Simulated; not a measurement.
# EuH2, a composed functional: a self-consistent calculation at fixed positions

Program: an electronic-structure code (development build), plane waves with its own PAW datasets. The cell is a known structure type with other elements put in, at an estimated volume. It was generated, and needn't be a real material.

## Input

Lengths are in Å, energies in eV and positions fractional. Keys for the starting density, mixing and convergence are left out.

```yaml
crystal:
  lattice:
    - [0.0, 2.742441, 2.742441]
    - [2.742441, 0.0, 2.742441]
    - [2.742441, 2.742441, 0.0]
  atoms:
    - { symbol: Eu, position: [0.0, 0.0, 0.0], spin: 7.0 }
    - { symbol: H, position: [0.25, 0.25, 0.25], spin: 0.0 }
    - { symbol: H, position: [0.75, 0.75, 0.75], spin: 0.0 }
kpoints:
  mp_grid: { grid: [6, 6, 6], shift: [0, 0, 0] }
magnetization:
  spin_polarized: true
scf:
  occupations: { method: fermi_dirac, width: 0.023 }
hamiltonian:
  pseudopotentials: { kind: paw }
  xc:
    exchange: pbe
    correlation: pbe
    exx: { coeff: 0.331, omega: 0.149 }
basis:
  ecutwfc: 420
```

## Result

- Free energy: -8803.0281 eV per cell, -2934.3427 eV per atom (its zero depends on the PAW datasets)
- Energy extrapolated to zero smearing: -8803.0280 eV per cell
- Valence electrons: 19
- k-points at the start of the run: 16
- Spin: collinear
- Total spin moment of the cell: about 7.0 μB

Electrons near each atom are the smooth valence density's integral over a sphere (radii in Å: Eu 1.40, H 0.66). The spheres may overlap, only waves up to 11 Å⁻¹ are summed, and the values aren't ionic charges. The spin moments are the program's own, from other spheres that don't overlap.

| Atom | Electrons | Spin moment, μB |
|---|---|---|
| Eu 1 | 14.90 | 6.70 |
| H 2 | 0.69 | -0.01 |
| H 3 | 0.69 | -0.01 |

Long-wave Fourier components of the smooth valence density, as the integral over the cell of the density times exp(-iG·r), in electrons:

| h k l | d, Å | Re | Im |
|---|---|---|---|
| 0 0 1 | 3.167 | 10.3 | 0.00 |
| 0 1 0 | 3.167 | 10.3 | 0.00 |
| 1 0 0 | 3.167 | 10.3 | 0.00 |
| 1 1 1 | 3.167 | 10.3 | 0.00 |
| 0 1 1 | 2.742 | 7.48 | 0.00 |
| 1 0 1 | 2.742 | 7.48 | 0.00 |
| 1 1 0 | 2.742 | 7.48 | 0.00 |
| 1 2 1 | 1.939 | 6.76 | 0.00 |
| 2 1 1 | 1.939 | 6.76 | 0.00 |
| 0 1 -1 | 1.939 | 6.76 | 0.00 |
| 1 0 -1 | 1.939 | 6.76 | 0.00 |
| 1 1 2 | 1.939 | 6.76 | 0.00 |
| 1 -1 0 | 1.939 | 6.76 | 0.00 |
| 0 1 2 | 1.654 | 4.22 | 0.00 |

A later search on this cell and these settings reached a state 23 meV per atom lower, so the state above isn't the ground state.
